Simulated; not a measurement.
# Te2Sr2Se2Cu2, a composed functional: a self-consistent calculation at fixed positions

Program: an electronic-structure code (development build), plane waves with its own PAW datasets. The cell is a known structure type with other elements put in, then strained and with its atoms displaced. It was generated, and needn't be a real material.

## Input

Lengths are in Å, energies in eV and positions fractional. Keys for the starting density, mixing and convergence are left out.

```yaml
crystal:
  lattice:
    - [4.454506, -0.004382, 0.022523]
    - [-0.004382, 4.567763, -0.108016]
    - [0.049016, -0.235066, 9.55255]
  atoms:
    - { symbol: Te, position: [0.209686, 0.790953, 0.50795] }
    - { symbol: Te, position: [0.753547, 0.299683, 0.482895] }
    - { symbol: Sr, position: [0.262376, 0.213838, 0.162506] }
    - { symbol: Sr, position: [0.744204, 0.746329, 0.831293] }
    - { symbol: Se, position: [0.253558, 0.200309, 0.664739] }
    - { symbol: Se, position: [0.758536, 0.739514, 0.314417] }
    - { symbol: Cu, position: [0.247327, 0.800853, 0.95566] }
    - { symbol: Cu, position: [0.74161, 0.238033, 0.005041] }
kpoints:
  mp_grid: { grid: [3, 3, 1], shift: [0, 0, 0] }
magnetization:
  spin_polarized: false
scf:
  occupations: { method: gaussian, width: 0.0291 }
hamiltonian:
  pseudopotentials: { kind: paw }
  xc:
    exchange: pbe
    correlation: pbe
    exx: { coeff: 0.386, omega: 0.285 }
basis:
  ecutwfc: 420
```

## Result

The hybrid ran on the mesh above. Its free energy and density were then corrected to a 4×4×2 mesh, by adding the change that a PBE run showed between the two meshes.

- Free energy: -45256.0040 eV per cell, -5657.0005 eV per atom (its zero depends on the PAW datasets)
- Valence electrons: 122
- k-points at the start of the run: 5
- Spin: not polarised

Electrons near each atom are the smooth valence density's integral over a sphere (radii in Å: Te 1.40, Sr 1.40, Se 1.40, Cu 1.40). The spheres may overlap, only waves up to 11 Å⁻¹ are summed, and the values aren't ionic charges.

| Atom | Electrons |
|---|---|
| Te 1 | 14.20 |
| Te 2 | 14.09 |
| Sr 3 | 8.09 |
| Sr 4 | 8.18 |
| Se 5 | 15.21 |
| Se 6 | 15.08 |
| Cu 7 | 18.51 |
| Cu 8 | 18.46 |

Long-wave Fourier components of the smooth valence density, as its integral over the cell times exp(-iG·r), in electrons:

| h k l | d, Å | Re | Im |
|---|---|---|---|
| 0 0 1 | 9.544 | 1.59 | 2.88 |
| 0 0 2 | 4.772 | 33.6 | 7.02 |
| 0 1 0 | 4.564 | 10.5 | 0.15 |
| 1 0 0 | 4.454 | 2.39 | 0.40 |
| 0 1 -1 | 4.197 | 0.64 | -5.36 |
| 1 0 1 | 4.052 | 14.7 | 1.13 |
| 0 1 1 | 4.042 | 11.1 | 4.30 |
| 1 0 -1 | 4.021 | -23.1 | 2.01 |
| 0 1 -2 | 3.381 | 35.8 | -2.58 |
| 1 0 2 | 3.273 | -19.1 | 0.37 |
| 1 0 -2 | 3.240 | 23.1 | -1.22 |
| 0 1 2 | 3.221 | -28.7 | -8.59 |
| 1 -1 0 | 3.190 | -15.7 | -18.8 |
| 1 1 0 | 3.185 | 16.4 | -10.2 |

This state isn't known to be the ground state.
